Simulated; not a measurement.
# As2I6, r2SCAN: a self-consistent calculation at fixed positions

Program: an electronic-structure code (development build), plane waves with its own PAW datasets. The cell is strained, with displaced atoms. It was generated, and needn't be a real material.

## Input

Lengths are in Å, energies in eV and positions fractional. Keys for the starting density, mixing and convergence are left out.

```yaml
crystal:
  lattice:
    - [3.619387, 6.238883, -0.021367]
    - [-3.622908, 6.240916, -0.007036]
    - [-0.013033, -4.176189, 7.153933]
  atoms:
    - { symbol: As, position: [0.224336, 0.200199, 0.611847] }
    - { symbol: As, position: [0.794067, 0.812131, 0.414392] }
    - { symbol: I, position: [0.426072, 0.086118, 0.255955] }
    - { symbol: I, position: [0.748063, 0.447171, 0.255368] }
    - { symbol: I, position: [0.067585, 0.746985, 0.242519] }
    - { symbol: I, position: [0.552016, 0.932357, 0.744378] }
    - { symbol: I, position: [0.236307, 0.582343, 0.76058] }
    - { symbol: I, position: [0.927542, 0.256427, 0.760873] }
kpoints:
  mp_grid: { grid: [3, 3, 3], shift: [0.5, 0.5, 0.5] }
magnetization:
  spin_polarized: false
scf:
  occupations: { method: fermi_dirac }
  lower_state_search: "off"
hamiltonian:
  pseudopotentials: { kind: paw }
  xc: r2scan
basis:
  ecutwfc: 500
```

## Result

- Free energy: -54898.4061 eV per cell, -6862.3008 eV per atom (its zero depends on the PAW datasets)
- Energy extrapolated to zero smearing: -54898.4061 eV per cell
- Valence electrons: 132
- k-points at the start of the run: 14
- Spin: not polarised

Electrons near each atom are the smooth valence density's integral over a sphere (radii in Å: As 1.40, I 1.40). The spheres may overlap, only waves up to 11 Å⁻¹ are summed, and the values aren't ionic charges.

| Atom | Electrons |
|---|---|
| As 1 | 14.02 |
| As 2 | 13.85 |
| I 3 | 15.06 |
| I 4 | 15.10 |
| I 5 | 15.05 |
| I 6 | 15.15 |
| I 7 | 15.09 |
| I 8 | 15.05 |

Long-wave Fourier components of the smooth valence density, as its integral over the cell times exp(-iG·r), in electrons:

| h k l | d, Å | Re | Im |
|---|---|---|---|
| 0 0 1 | 7.144 | -21.0 | 1.72 |
| 0 1 0 | 6.016 | 7.47 | 0.58 |
| 1 0 0 | 6.002 | 6.42 | -1.75 |
| 1 1 -1 | 5.998 | 9.34 | -0.41 |
| 1 0 -1 | 5.420 | -21.8 | -2.12 |
| 0 1 -1 | 5.406 | -26.1 | -2.03 |
| 1 1 0 | 5.382 | -27.6 | 1.32 |
| 0 1 1 | 4.074 | 8.13 | 0.99 |
| 1 1 -2 | 4.074 | 9.24 | -0.15 |
| 1 0 1 | 4.060 | 15.9 | -1.85 |
| 1 -1 0 | 3.621 | -13.6 | -4.03 |
| 1 2 -1 | 3.608 | -15.8 | 0.77 |
| 2 1 -1 | 3.606 | -7.98 | -3.03 |
| 0 0 2 | 3.572 | -61.5 | 1.67 |

This state isn't known to be the ground state.
